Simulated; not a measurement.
# Hg5Sr, PBE: a self-consistent calculation at fixed positions

Program: an electronic-structure code (development build), plane waves with its own PAW datasets. The cell is a known structure type with other elements put in, at an estimated volume. It was generated, and needn't be a real material.

## Input

Lengths are in Å, energies in eV and positions fractional. Keys for the starting density, mixing and convergence are left out.

```yaml
crystal:
  lattice:
    - [6.064751, 0.0, 0.0]
    - [-3.032376, 5.252231, 0.0]
    - [0.0, 0.0, 4.976234]
  atoms:
    - { symbol: Hg, position: [0.5, 0.0, 0.5] }
    - { symbol: Hg, position: [0.5, 0.5, 0.5] }
    - { symbol: Hg, position: [0.0, 0.5, 0.5] }
    - { symbol: Sr, position: [0.0, 0.0, 0.0] }
    - { symbol: Hg, position: [0.3333, 0.6667, 0.0] }
    - { symbol: Hg, position: [0.6666, 0.3333, 0.0] }
kpoints:
  mp_grid: { grid: [4, 4, 4], shift: [0.0, 0.0, 0.0] }
magnetization:
  spin_polarized: false
scf:
  occupations: { method: fermi_dirac }
  lower_state_search: "off"
hamiltonian:
  pseudopotentials: { kind: paw }
  xc: pbe
basis:
  ecutwfc: 420
```

## Result

- Free energy: -72612.6203 eV per cell, -12102.1034 eV per atom (its zero depends on the PAW datasets)
- Energy extrapolated to zero smearing: -72612.5922 eV per cell
- Valence electrons: 110
- k-points at the start of the run: 21
- Spin: not polarised

Electrons near each atom are the smooth valence density's integral over a sphere (radii in Å: Hg 1.40, Sr 1.40). The spheres may overlap, only waves up to 11 Å⁻¹ are summed, and the values aren't ionic charges.

| Atom | Electrons |
|---|---|
| Hg 1 | 18.59 |
| Hg 2 | 18.59 |
| Hg 3 | 18.59 |
| Sr 4 | 7.93 |
| Hg 5 | 18.60 |
| Hg 6 | 18.60 |

Long-wave Fourier components of the smooth valence density, as its integral over the cell times exp(-iG·r), in electrons:

| h k l | d, Å | Re | Im |
|---|---|---|---|
| 0 1 0 | 5.252 | -26.7 | 0.00 |
| 1 -1 0 | 5.252 | -26.7 | -0.01 |
| 1 0 0 | 5.252 | -26.7 | -0.01 |
| 0 0 1 | 4.976 | -9.62 | 0.00 |
| 0 1 1 | 3.612 | 5.52 | 0.00 |
| 0 1 -1 | 3.612 | 5.52 | 0.00 |
| 1 -1 1 | 3.612 | 5.51 | 0.00 |
| 1 -1 -1 | 3.612 | 5.51 | 0.00 |
| 1 0 1 | 3.612 | 5.51 | 0.00 |
| 1 0 -1 | 3.612 | 5.51 | 0.00 |
| 1 1 0 | 3.032 | 17.2 | 0.01 |
| 1 -2 0 | 3.032 | 17.2 | 0.01 |
| 2 -1 0 | 3.032 | 17.2 | 0.02 |
| 0 2 0 | 2.626 | 25.9 | 0.00 |

This state isn't known to be the ground state.
